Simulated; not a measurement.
# KNiGa3, PBE0: a self-consistent calculation at fixed positions

Program: an electronic-structure code (development build), plane waves with its own PAW datasets. The cell is a known structure type with other elements put in, at an estimated volume. It was generated, and needn't be a real material.

## Input

Lengths are in Å, energies in eV and positions fractional. Keys for the starting density, mixing and convergence are left out.

```yaml
crystal:
  lattice:
    - [4.268611, 0.0, 0.0]
    - [0.0, 4.268611, 0.0]
    - [0.0, 0.0, 4.268611]
  atoms:
    - { symbol: K, position: [0.0, 0.0, 0.0] }
    - { symbol: Ni, position: [0.5, 0.5, 0.5] }
    - { symbol: Ga, position: [0.5, 0.5, 0.0] }
    - { symbol: Ga, position: [0.0, 0.5, 0.5] }
    - { symbol: Ga, position: [0.5, 0.0, 0.5] }
kpoints:
  mp_grid: { grid: [3, 3, 3], shift: [0, 0, 0] }
magnetization:
  spin_polarized: false
scf:
  occupations: { method: cold, width: 0.0407 }
hamiltonian:
  pseudopotentials: { kind: paw }
  xc: pbe0
basis:
  ecutwfc: 420
```

## Result

The hybrid ran on the mesh above. Its free energy and density were then corrected to a 4×4×4 mesh, by adding the change that a PBE run showed between the two meshes.

- Free energy: -18725.6906 eV per cell, -3745.1381 eV per atom (its zero depends on the PAW datasets)
- Valence electrons: 66
- k-points at the start of the run: 4
- Spin: not polarised

Electrons near each atom are the smooth valence density's integral over a sphere (radii in Å: K 1.40, Ni 1.38, Ga 1.40). The spheres may overlap, only waves up to 11 Å⁻¹ are summed, and the values aren't ionic charges.

| Atom | Electrons |
|---|---|
| K 1 | 8.04 |
| Ni 2 | 19.04 |
| Ga 3 | 12.36 |
| Ga 4 | 12.36 |
| Ga 5 | 12.36 |

Long-wave Fourier components of the smooth valence density, as its integral over the cell times exp(-iG·r), in electrons:

| h k l | d, Å | Re | Im |
|---|---|---|---|
| 0 0 1 | 4.269 | -19.8 | 0.00 |
| 0 1 0 | 4.269 | -19.8 | 0.00 |
| 1 0 0 | 4.269 | -19.8 | 0.00 |
| 0 1 1 | 3.018 | 9.73 | 0.00 |
| 0 1 -1 | 3.018 | 9.73 | 0.00 |
| 1 0 1 | 3.018 | 9.73 | 0.00 |
| 1 0 -1 | 3.018 | 9.73 | 0.00 |
| 1 1 0 | 3.018 | 9.73 | 0.00 |
| 1 -1 0 | 3.018 | 9.73 | 0.00 |
| 1 1 1 | 2.465 | 15.9 | 0.00 |
| 1 1 -1 | 2.465 | 15.9 | 0.00 |
| 1 -1 1 | 2.465 | 15.9 | 0.00 |
| 1 -1 -1 | 2.465 | 15.9 | 0.00 |
| 0 0 2 | 2.134 | 36.1 | 0.00 |

This state isn't known to be the ground state.
